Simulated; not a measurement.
# Ag2Cd4B2S8, a composed functional: a self-consistent calculation at fixed positions

Program: an electronic-structure code (development build), plane waves with its own PAW datasets. The cell is a known structure type with other elements put in, at an estimated volume. It was generated, and needn't be a real material.

## Input

Lengths are in Å, energies in eV and positions fractional. Keys for the starting density, mixing and convergence are left out.

```yaml
crystal:
  lattice:
    - [7.875361, 0.0, 0.0]
    - [0.0, 6.714206, 0.0]
    - [0.0, 0.0, 6.387175]
  atoms:
    - { symbol: Ag, position: [0.0, 0.33896, 0.50805] }
    - { symbol: Ag, position: [0.5, 0.66104, 0.00805] }
    - { symbol: Cd, position: [0.25226, 0.82638, 0.51089] }
    - { symbol: Cd, position: [0.24774, 0.17362, 0.01089] }
    - { symbol: Cd, position: [0.74774, 0.82638, 0.51089] }
    - { symbol: Cd, position: [0.75226, 0.17362, 0.01089] }
    - { symbol: B, position: [0.5, 0.32571, 0.50781] }
    - { symbol: B, position: [0.0, 0.67429, 0.00781] }
    - { symbol: S, position: [0.26431, 0.1725, 0.3949] }
    - { symbol: S, position: [0.23569, 0.8275, 0.8949] }
    - { symbol: S, position: [0.73569, 0.1725, 0.3949] }
    - { symbol: S, position: [0.76431, 0.8275, 0.8949] }
    - { symbol: S, position: [0.0, 0.6778, 0.3619] }
    - { symbol: S, position: [0.5, 0.3222, 0.8619] }
    - { symbol: S, position: [0.5, 0.6394, 0.3949] }
    - { symbol: S, position: [0.0, 0.3606, 0.8949] }
kpoints:
  mp_grid: { grid: [3, 3, 3], shift: [0.0, 0.0, 0.5] }
magnetization:
  spin_polarized: false
scf:
  occupations: { method: cold, width: 0.1059 }
  lower_state_search: "off"
hamiltonian:
  pseudopotentials: { kind: paw }
  xc: { exchange: { b88: 0.19, slater: 0.81 }, correlation: lda }
basis:
  ecutwfc: 420
```

## Result

- Free energy: -54967.7921 eV per cell, -3435.4870 eV per atom (its zero depends on the PAW datasets)
- Energy extrapolated to zero smearing: -54967.7921 eV per cell
- Valence electrons: 172
- k-points at the start of the run: 8
- Spin: not polarised

Electrons near each atom are the smooth valence density's integral over a sphere (radii in Å: Ag 1.40, Cd 1.40, B 1.15, S 1.32). The spheres may overlap, only waves up to 11 Å⁻¹ are summed, and the values aren't ionic charges.

| Atom | Electrons |
|---|---|
| Ag 1 | 18.19 |
| Ag 2 | 18.19 |
| Cd 3 | 18.96 |
| Cd 4 | 18.96 |
| Cd 5 | 18.96 |
| Cd 6 | 18.96 |
| B 7 | 2.24 |
| B 8 | 2.24 |
| S 9 | 5.37 |
| S 10 | 5.37 |
| S 11 | 5.37 |
| S 12 | 5.37 |
| S 13 | 5.40 |
| S 14 | 5.40 |
| S 15 | 5.39 |
| S 16 | 5.39 |

Long-wave Fourier components of the smooth valence density, as its integral over the cell times exp(-iG·r), in electrons:

| h k l | d, Å | Re | Im |
|---|---|---|---|
| 0 1 0 | 6.714 | 11.4 | 0.00 |
| 1 1 0 | 5.109 | 0.00 | -22.1 |
| 1 -1 0 | 5.109 | 0.00 | 22.1 |
| 1 0 1 | 4.961 | -24.6 | 1.01 |
| 1 0 -1 | 4.961 | -24.6 | -1.01 |
| 0 1 1 | 4.628 | -1.85 | -26.6 |
| 0 1 -1 | 4.628 | 1.85 | -26.6 |
| 1 1 1 | 3.990 | 13.4 | -0.74 |
| 1 1 -1 | 3.990 | 13.4 | 0.74 |
| 1 -1 1 | 3.990 | 13.4 | -0.74 |
| 1 -1 -1 | 3.990 | 13.4 | 0.74 |
| 2 0 0 | 3.938 | -29.1 | 0.00 |
| 2 1 0 | 3.397 | -55.2 | 0.00 |
| 2 -1 0 | 3.397 | -55.2 | 0.00 |

This state isn't known to be the ground state.
